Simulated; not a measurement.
# Ba2Ti2O6, r2SCAN: a self-consistent calculation at fixed positions

Program: an electronic-structure code (development build), plane waves with its own PAW datasets. The cell matches entry 2100862 of the Crystallography Open Database, at 1.033 times its volume per atom.

## Input

Lengths are in Å, energies in eV and positions fractional. Keys for the starting density, mixing and convergence are left out.

```yaml
crystal:
  lattice:
    - [4.04972428, 4.04972428, 0.0]
    - [0.0, 4.04972428, 4.04972428]
    - [4.04972428, 0.0, 4.04972428]
  atoms:
    - { symbol: Ba, position: [0.25, 0.25, 0.25] }
    - { symbol: Ba, position: [0.75, 0.75, 0.75] }
    - { symbol: Ti, position: [0.0, 0.0, 0.0], spin: 1.0 }
    - { symbol: Ti, position: [0.5, 0.5, 0.5], spin: 1.0 }
    - { symbol: O, position: [0.25, 0.75, 0.25] }
    - { symbol: O, position: [0.75, 0.25, 0.75] }
    - { symbol: O, position: [0.25, 0.25, 0.75] }
    - { symbol: O, position: [0.75, 0.75, 0.25] }
    - { symbol: O, position: [0.25, 0.75, 0.75] }
    - { symbol: O, position: [0.75, 0.25, 0.25] }
kpoints:
  mp_grid: { grid: [4, 4, 4], shift: [0.0, 0.0, 0.0] }
magnetization:
  spin_polarized: true
scf:
  occupations: { method: fermi_dirac }
hamiltonian:
  pseudopotentials: { kind: paw }
  xc: r2scan
total_charge: -2
basis:
  ecutwfc: 500
```

## Result

- Free energy: -20341.9775 eV per cell, -2034.1977 eV per atom (its zero depends on the PAW datasets)
- Energy extrapolated to zero smearing: -20341.9279 eV per cell
- Valence electrons: 82
- k-points at the start of the run: 8
- Spin: collinear
- Total spin moment of the cell: about 1.8 μB

Electrons near each atom are the smooth valence density's integral over a sphere (radii in Å: Ba 1.40, Ti 1.40, O 0.95). The spheres may overlap, only waves up to 11 Å⁻¹ are summed, and the values aren't ionic charges. The spin moments are the program's own, from other spheres that don't overlap.

| Atom | Electrons | Spin moment, μB |
|---|---|---|
| Ba 1 | 7.51 | 0.01 |
| Ba 2 | 7.51 | 0.01 |
| Ti 3 | 11.80 | 0.61 |
| Ti 4 | 11.80 | 0.61 |
| O 5 | 5.79 | -0.01 |
| O 6 | 5.79 | -0.01 |
| O 7 | 5.79 | -0.01 |
| O 8 | 5.79 | -0.01 |
| O 9 | 5.79 | -0.01 |
| O 10 | 5.79 | -0.01 |

Long-wave Fourier components of the smooth valence density, as its integral over the cell times exp(-iG·r), in electrons:

| h k l | d, Å | Re | Im |
|---|---|---|---|
| 0 1 1 | 4.050 | 17.5 | 0.00 |
| 1 0 1 | 4.050 | 17.5 | 0.00 |
| 1 1 0 | 4.050 | 17.5 | 0.00 |
| 1 2 1 | 2.864 | 11.4 | 0.00 |
| 2 1 1 | 2.864 | 11.4 | 0.00 |
| 0 1 -1 | 2.864 | 11.4 | 0.00 |
| 1 0 -1 | 2.864 | 11.4 | 0.00 |
| 1 1 2 | 2.864 | 11.4 | 0.00 |
| 1 -1 0 | 2.864 | 11.4 | 0.00 |
| 0 0 2 | 2.338 | -14.4 | 0.00 |
| 0 2 0 | 2.338 | -14.4 | 0.00 |
| 2 0 0 | 2.338 | -14.4 | 0.00 |
| 2 2 2 | 2.338 | -14.4 | 0.00 |
| 0 2 2 | 2.025 | 30.5 | 0.00 |

This state isn't known to be the ground state.
